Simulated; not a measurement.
# BaO, a composed functional: a self-consistent calculation at fixed positions

Program: an electronic-structure code (development build), plane waves with its own PAW datasets. The cell matches entry 1011362 of the Crystallography Open Database, at 1.027 times its volume per atom.

## Input

Lengths are in Å, energies in eV and positions fractional. Keys for the starting density, mixing and convergence are left out.

```yaml
crystal:
  lattice:
    - [0.0, 2.772357, 2.772357]
    - [2.772357, 0.0, 2.772357]
    - [2.772357, 2.772357, 0.0]
  atoms:
    - { symbol: Ba, position: [0.0, 0.0, 0.0] }
    - { symbol: O, position: [0.5, 0.5, 0.5] }
kpoints:
  mp_grid: { grid: [3, 3, 3], shift: [0, 0, 0] }
magnetization:
  spin_polarized: false
scf:
  occupations: { method: fermi_dirac }
hamiltonian:
  pseudopotentials: { kind: paw }
  xc: { preset: r2scan0, exx: 0.339 }
basis:
  ecutwfc: 500
```

## Result

The hybrid ran on the mesh above. Its free energy and density were then corrected to a 6×6×6 mesh, by adding the change that an r2SCAN run showed between the two meshes.

- Free energy: -6535.5904 eV per cell, -3267.7952 eV per atom (its zero depends on the PAW datasets)
- Valence electrons: 16
- k-points at the start of the run: 4
- Spin: not polarised

Electrons near each atom are the smooth valence density's integral over a sphere (radii in Å: Ba 1.40, O 0.95). The spheres may overlap, only waves up to 11 Å⁻¹ are summed, and the values aren't ionic charges.

| Atom | Electrons |
|---|---|
| Ba 1 | 7.38 |
| O 2 | 5.65 |

Long-wave Fourier components of the smooth valence density, as its integral over the cell times exp(-iG·r), in electrons:

| h k l | d, Å | Re | Im |
|---|---|---|---|
| 0 0 1 | 3.201 | -1.01 | 0.00 |
| 0 1 0 | 3.201 | -1.01 | 0.00 |
| 1 0 0 | 3.201 | -1.01 | 0.00 |
| 1 1 1 | 3.201 | -1.01 | 0.00 |
| 0 1 1 | 2.772 | 7.40 | 0.00 |
| 1 0 1 | 2.772 | 7.40 | 0.00 |
| 1 1 0 | 2.772 | 7.40 | 0.00 |
| 0 1 -1 | 1.960 | 3.70 | 0.00 |
| 1 0 -1 | 1.960 | 3.70 | 0.00 |
| 1 1 2 | 1.960 | 3.70 | 0.00 |
| 1 2 1 | 1.960 | 3.70 | 0.00 |
| 1 -1 0 | 1.960 | 3.70 | 0.00 |
| 2 1 1 | 1.960 | 3.70 | 0.00 |
| 0 1 2 | 1.672 | -2.02 | 0.00 |

This state isn't known to be the ground state.
